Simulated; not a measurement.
# K2F6RhZn, r2SCAN +U: a self-consistent calculation at fixed positions

Program: an electronic-structure code (development build), plane waves with its own PAW datasets. The cell is a known structure type with other elements put in, at an estimated volume. It was generated, and needn't be a real material.

## Input

Lengths are in Å, energies in eV and positions fractional. Keys for the starting density, mixing and convergence are left out.

```yaml
crystal:
  lattice:
    - [0.0, 4.132406, 4.132406]
    - [4.132406, 0.0, 4.132406]
    - [4.132406, 4.132406, 0.0]
  atoms:
    - { symbol: K, position: [0.25, 0.25, 0.25] }
    - { symbol: K, position: [0.75, 0.75, 0.75] }
    - { symbol: F, position: [0.762, 0.238, 0.238] }
    - { symbol: F, position: [0.238, 0.762, 0.238] }
    - { symbol: F, position: [0.238, 0.762, 0.762] }
    - { symbol: F, position: [0.762, 0.238, 0.762] }
    - { symbol: F, position: [0.238, 0.238, 0.762] }
    - { symbol: F, position: [0.762, 0.762, 0.238] }
    - { symbol: Rh, position: [0.0, 0.0, 0.0] }
    - { symbol: Zn, position: [0.5, 0.5, 0.5] }
kpoints:
  mp_grid: { grid: [4, 4, 4], shift: [0.0, 0.0, 0.0] }
magnetization:
  spin_polarized: false
scf:
  occupations: { method: fermi_dirac }
  lower_state_search: "off"
hamiltonian:
  pseudopotentials: { kind: paw }
  xc: r2scan
  hubbard:
    projectors: all-electron-ortho-atomic
    sites: [{ species: Rh, l: d, u_eff: 1.33 }]
basis:
  ecutwfc: 500
```

## Result

- Free energy: -17689.4490 eV per cell, -1768.9449 eV per atom (its zero depends on the PAW datasets)
- Energy extrapolated to zero smearing: -17689.4217 eV per cell
- Valence electrons: 89
- k-points at the start of the run: 8
- Spin: not polarised

Electrons near each atom are the smooth valence density's integral over a sphere (radii in Å: K 1.40, F 0.96, Rh 1.40, Zn 1.40). The spheres may overlap, only waves up to 11 Å⁻¹ are summed, and the values aren't ionic charges.

| Atom | Electrons |
|---|---|
| K 1 | 7.83 |
| K 2 | 7.83 |
| F 3 | 6.76 |
| F 4 | 6.76 |
| F 5 | 6.76 |
| F 6 | 6.76 |
| F 7 | 6.76 |
| F 8 | 6.76 |
| Rh 9 | 16.86 |
| Zn 10 | 11.06 |

Eigenvalues of the Hubbard occupation matrices (for one spin):

- Rh 9 4d: 0.39 0.39 0.99 0.99 0.99

Long-wave Fourier components of the smooth valence density, as its integral over the cell times exp(-iG·r), in electrons:

| h k l | d, Å | Re | Im |
|---|---|---|---|
| 0 0 1 | 4.772 | 6.62 | 0.00 |
| 0 1 0 | 4.772 | 6.62 | 0.00 |
| 1 0 0 | 4.772 | 6.62 | 0.00 |
| 1 1 1 | 4.772 | 6.62 | 0.00 |
| 0 1 1 | 4.132 | 22.4 | 0.00 |
| 1 0 1 | 4.132 | 22.4 | 0.00 |
| 1 1 0 | 4.132 | 22.4 | 0.00 |
| 0 1 -1 | 2.922 | 17.9 | 0.00 |
| 1 0 -1 | 2.922 | 17.9 | 0.00 |
| 1 1 2 | 2.922 | 17.9 | 0.00 |
| 1 2 1 | 2.922 | 17.9 | 0.00 |
| 1 -1 0 | 2.922 | 17.9 | 0.00 |
| 2 1 1 | 2.922 | 17.9 | 0.00 |
| 0 1 2 | 2.492 | 0.67 | 0.00 |

This state isn't known to be the ground state.
